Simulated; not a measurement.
# Ba2YCu4O8, PBE +U: a self-consistent calculation at fixed positions

Program: an electronic-structure code (development build), plane waves with its own PAW datasets. The cell matches entry 1559344 of the Crystallography Open Database, at 1.030 times its volume per atom.

## Input

Lengths are in Å, energies in eV and positions fractional. Keys for the starting density, mixing and convergence are left out.

```yaml
crystal:
  lattice:
    - [-3.8722222, 0.0, 0.0]
    - [0.0, -1.95328058, 13.7103329]
    - [0.0, 1.95328058, 13.7103329]
  atoms:
    - { symbol: Ba, position: [0.5, 0.6367, 0.6367] }
    - { symbol: Ba, position: [0.5, 0.3633, 0.3633] }
    - { symbol: "Y", position: [0.5, 0.5, 0.5] }
    - { symbol: Cu, position: [0.0, 0.2123, 0.2123] }
    - { symbol: Cu, position: [0.0, 0.7877, 0.7877] }
    - { symbol: Cu, position: [0.0, 0.0613, 0.0613] }
    - { symbol: Cu, position: [0.0, 0.9387, 0.9387] }
    - { symbol: O, position: [0.0, 0.1447, 0.1447] }
    - { symbol: O, position: [0.0, 0.8553, 0.8553] }
    - { symbol: O, position: [0.5, 0.0526, 0.0526] }
    - { symbol: O, position: [0.5, 0.9474, 0.9474] }
    - { symbol: O, position: [0.0, 0.5537, 0.5537] }
    - { symbol: O, position: [0.0, 0.4463, 0.4463] }
    - { symbol: O, position: [0.0, 0.7194, 0.7194] }
    - { symbol: O, position: [0.0, 0.2806, 0.2806] }
kpoints:
  mp_grid: { grid: [5, 5, 5], shift: [0.5, 0.0, 0.0] }
magnetization:
  spin_polarized: true
scf:
  occupations: { method: fermi_dirac }
hamiltonian:
  pseudopotentials: { kind: paw }
  xc: pbe
  hubbard:
    projectors: all-electron-ortho-atomic
    sites:
      - { species: Cu, l: d, u_eff: 5.46 }
      - { species: O, l: p, u_eff: 4.72 }
basis:
  ecutwfc: 420
```

## Result

- Free energy: -46775.4618 eV per cell, -3118.3641 eV per atom (its zero depends on the PAW datasets)
- Energy extrapolated to zero smearing: -46775.4407 eV per cell
- Valence electrons: 155
- k-points at the start of the run: 63 (the crystal's symmetry wasn't imposed)
- Spin: collinear
- Total spin moment of the cell: about 0.0 μB

Electrons near each atom are the smooth valence density's integral over a sphere (radii in Å: Ba 1.40, Y 1.40, Cu 1.40, O 0.95). The spheres may overlap, only waves up to 11 Å⁻¹ are summed, and the values aren't ionic charges. The spin moments are the program's own, from other spheres that don't overlap.

| Atom | Electrons | Spin moment, μB |
|---|---|---|
| Ba 1 | 7.35 | 0.00 |
| Ba 2 | 7.35 | 0.00 |
| Y 3 | 8.79 | 0.00 |
| Cu 4 | 19.25 | -0.50 |
| Cu 5 | 19.25 | 0.50 |
| Cu 6 | 18.99 | 0.67 |
| Cu 7 | 18.99 | -0.67 |
| O 8 | 5.69 | -0.03 |
| O 9 | 5.69 | 0.03 |
| O 10 | 5.75 | 0.10 |
| O 11 | 5.75 | -0.10 |
| O 12 | 5.75 | 0.09 |
| O 13 | 5.75 | -0.09 |
| O 14 | 5.70 | -0.03 |
| O 15 | 5.70 | 0.03 |

Long-wave Fourier components of the smooth valence density, as its integral over the cell times exp(-iG·r), in electrons:

| h k l | d, Å | Re | Im |
|---|---|---|---|
| 0 1 1 | 13.710 | 6.05 | 0.00 |
| 0 2 2 | 6.855 | 19.3 | 0.00 |
| 0 3 3 | 4.570 | -20.8 | 0.00 |
| 1 0 0 | 3.872 | 67.3 | 0.00 |
| 0 0 1 | 3.868 | 27.9 | 0.00 |
| 0 1 0 | 3.868 | 27.9 | 0.00 |
| 1 1 1 | 3.726 | -22.5 | 0.00 |
| 1 -1 -1 | 3.726 | -22.5 | 0.00 |
| 0 1 2 | 3.592 | -9.79 | 0.00 |
| 0 2 1 | 3.592 | -9.79 | 0.00 |
| 0 4 4 | 3.428 | -38.6 | 0.00 |
| 1 2 2 | 3.372 | 18.6 | 0.00 |
| 1 -2 -2 | 3.372 | 18.6 | 0.00 |
| 0 2 3 | 3.182 | 5.57 | 0.00 |

This state isn't known to be the ground state.
